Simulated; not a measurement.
# Er3CsNi4, r2SCAN: a self-consistent calculation at fixed positions

Program: an electronic-structure code (development build), plane waves with its own PAW datasets. The cell is a crystal's, with a point defect. It was generated, and needn't be a real material.

## Input

Lengths are in Å, energies in eV and positions fractional. Keys for the starting density, mixing and convergence are left out.

```yaml
crystal:
  lattice:
    - [7.298628, 0.035397, -0.006078]
    - [0.020864, 4.293451, 0.070534]
    - [-0.004704, 0.092619, 5.761907]
  atoms:
    - { symbol: Er, position: [0.170618, 0.252603, 0.122905] }
    - { symbol: Er, position: [0.30633, 0.749843, 0.621563] }
    - { symbol: Cs, position: [0.673456, 0.237629, 0.390768] }
    - { symbol: Er, position: [0.821066, 0.740354, 0.842648] }
    - { symbol: Ni, position: [0.039251, 0.24545, 0.598385] }
    - { symbol: Ni, position: [0.46452, 0.763869, 0.128044] }
    - { symbol: Ni, position: [0.530104, 0.236483, 0.902116] }
    - { symbol: Ni, position: [0.964369, 0.706763, 0.376357] }
kpoints:
  mp_grid: { grid: [3, 4, 3], shift: [0.0, 0.0, 0.5] }
magnetization:
  spin_polarized: false
scf:
  occupations: { method: fermi_dirac }
  lower_state_search: standard
hamiltonian:
  pseudopotentials: { kind: paw }
  xc: r2scan
basis:
  ecutwfc: 500
```

## Result

- Free energy: -65355.2129 eV per cell, -8169.4016 eV per atom (its zero depends on the PAW datasets)
- Energy extrapolated to zero smearing: -65354.5797 eV per cell
- Valence electrons: 147
- k-points at the start of the run: 19
- Spin: not polarised

Electrons near each atom are the smooth valence density's integral over a sphere (radii in Å: Er 1.40, Cs 1.40, Ni 1.38). The spheres may overlap, only waves up to 11 Å⁻¹ are summed, and the values aren't ionic charges.

| Atom | Electrons |
|---|---|
| Er 1 | 19.93 |
| Er 2 | 19.94 |
| Cs 3 | 6.79 |
| Er 4 | 19.94 |
| Ni 5 | 17.58 |
| Ni 6 | 17.48 |
| Ni 7 | 17.51 |
| Ni 8 | 17.56 |

Long-wave Fourier components of the smooth valence density, as its integral over the cell times exp(-iG·r), in electrons:

| h k l | d, Å | Re | Im |
|---|---|---|---|
| 1 0 0 | 7.298 | 7.79 | -13.0 |
| 0 0 1 | 5.760 | 5.18 | 7.43 |
| 1 0 -1 | 4.525 | -21.0 | 8.69 |
| 1 0 1 | 4.517 | -39.7 | 4.71 |
| 0 1 0 | 4.292 | -2.02 | 11.8 |
| 1 1 0 | 3.715 | -17.5 | -6.20 |
| 1 -1 0 | 3.684 | 4.00 | 3.39 |
| 2 0 0 | 3.649 | 20.0 | 6.45 |
| 0 1 1 | 3.496 | 3.02 | -9.08 |
| 0 1 -1 | 3.389 | 3.57 | -12.9 |
| 1 1 1 | 3.162 | -26.1 | 12.6 |
| 1 -1 -1 | 3.145 | 13.8 | -1.88 |
| 2 0 -1 | 3.085 | 10.3 | 5.56 |
| 1 1 -1 | 3.084 | -13.1 | -3.35 |

This state isn't known to be the ground state.
